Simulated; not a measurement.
# Eu2As2Ag2, PBE +U: a self-consistent calculation at fixed positions

Program: an electronic-structure code (development build), plane waves with its own PAW datasets. The cell matches entry 7209306 of the Crystallography Open Database, at 1.023 times its volume per atom.

## Input

Lengths are in Å, energies in eV and positions fractional. Keys for the starting density, mixing and convergence are left out.

```yaml
crystal:
  lattice:
    - [4.54971055, 0.0, 0.0]
    - [-2.27485527, 3.94016419, 0.0]
    - [0.0, 0.0, 8.16751626]
  atoms:
    - { symbol: Eu, position: [0.0, 0.0, 0.0] }
    - { symbol: Eu, position: [0.0, 0.0, 0.5] }
    - { symbol: As, position: [0.3333, 0.6667, 0.25] }
    - { symbol: As, position: [0.6666, 0.3333, 0.75] }
    - { symbol: Ag, position: [0.3333, 0.6667, 0.75] }
    - { symbol: Ag, position: [0.6666, 0.3333, 0.25] }
kpoints:
  mp_grid: { grid: [5, 5, 3], shift: [0.0, 0.0, 0.0] }
magnetization:
  spin_polarized: true
scf:
  occupations: { method: fermi_dirac, width: 0.0494 }
hamiltonian:
  pseudopotentials: { kind: paw }
  xc: pbe
  hubbard:
    projectors: all-electron-ortho-atomic
    sites: [{ species: Eu, l: f, u_eff: 5.52 }]
basis:
  ecutwfc: 420
```

## Result

- Free energy: -42430.5640 eV per cell, -7071.7607 eV per atom (its zero depends on the PAW datasets)
- Energy extrapolated to zero smearing: -42430.5615 eV per cell
- Valence electrons: 102
- k-points at the start of the run: 18
- Spin: collinear
- Total spin moment of the cell: about 14.0 μB

Electrons near each atom are the smooth valence density's integral over a sphere (radii in Å: Eu 1.40, As 1.40, Ag 1.40). The spheres may overlap, only waves up to 11 Å⁻¹ are summed, and the values aren't ionic charges. The spin moments are the program's own, from other spheres that don't overlap.

| Atom | Electrons | Spin moment, μB |
|---|---|---|
| Eu 1 | 14.83 | 6.94 |
| Eu 2 | 14.83 | 6.94 |
| As 3 | 14.11 | -0.05 |
| As 4 | 14.11 | -0.05 |
| Ag 5 | 18.16 | -0.01 |
| Ag 6 | 18.16 | -0.01 |

Long-wave Fourier components of the smooth valence density, as its integral over the cell times exp(-iG·r), in electrons:

| h k l | d, Å | Re | Im |
|---|---|---|---|
| 0 0 2 | 4.084 | -29.6 | 0.00 |
| 1 -1 0 | 3.940 | -2.82 | -0.01 |
| 1 0 0 | 3.940 | -2.82 | -0.01 |
| 0 1 0 | 3.940 | -2.81 | 0.00 |
| 1 -1 1 | 3.549 | -4.96 | 0.00 |
| 1 -1 -1 | 3.549 | 4.96 | 0.00 |
| 1 0 1 | 3.549 | 4.96 | 0.00 |
| 1 0 -1 | 3.549 | -4.96 | 0.00 |
| 0 1 1 | 3.549 | -4.96 | 0.00 |
| 0 1 -1 | 3.549 | 4.96 | 0.00 |
| 1 0 2 | 2.836 | 40.4 | 0.01 |
| 1 0 -2 | 2.836 | 40.4 | 0.01 |
| 1 -1 2 | 2.836 | 40.4 | 0.01 |
| 1 -1 -2 | 2.836 | 40.4 | 0.01 |

This state isn't known to be the ground state.
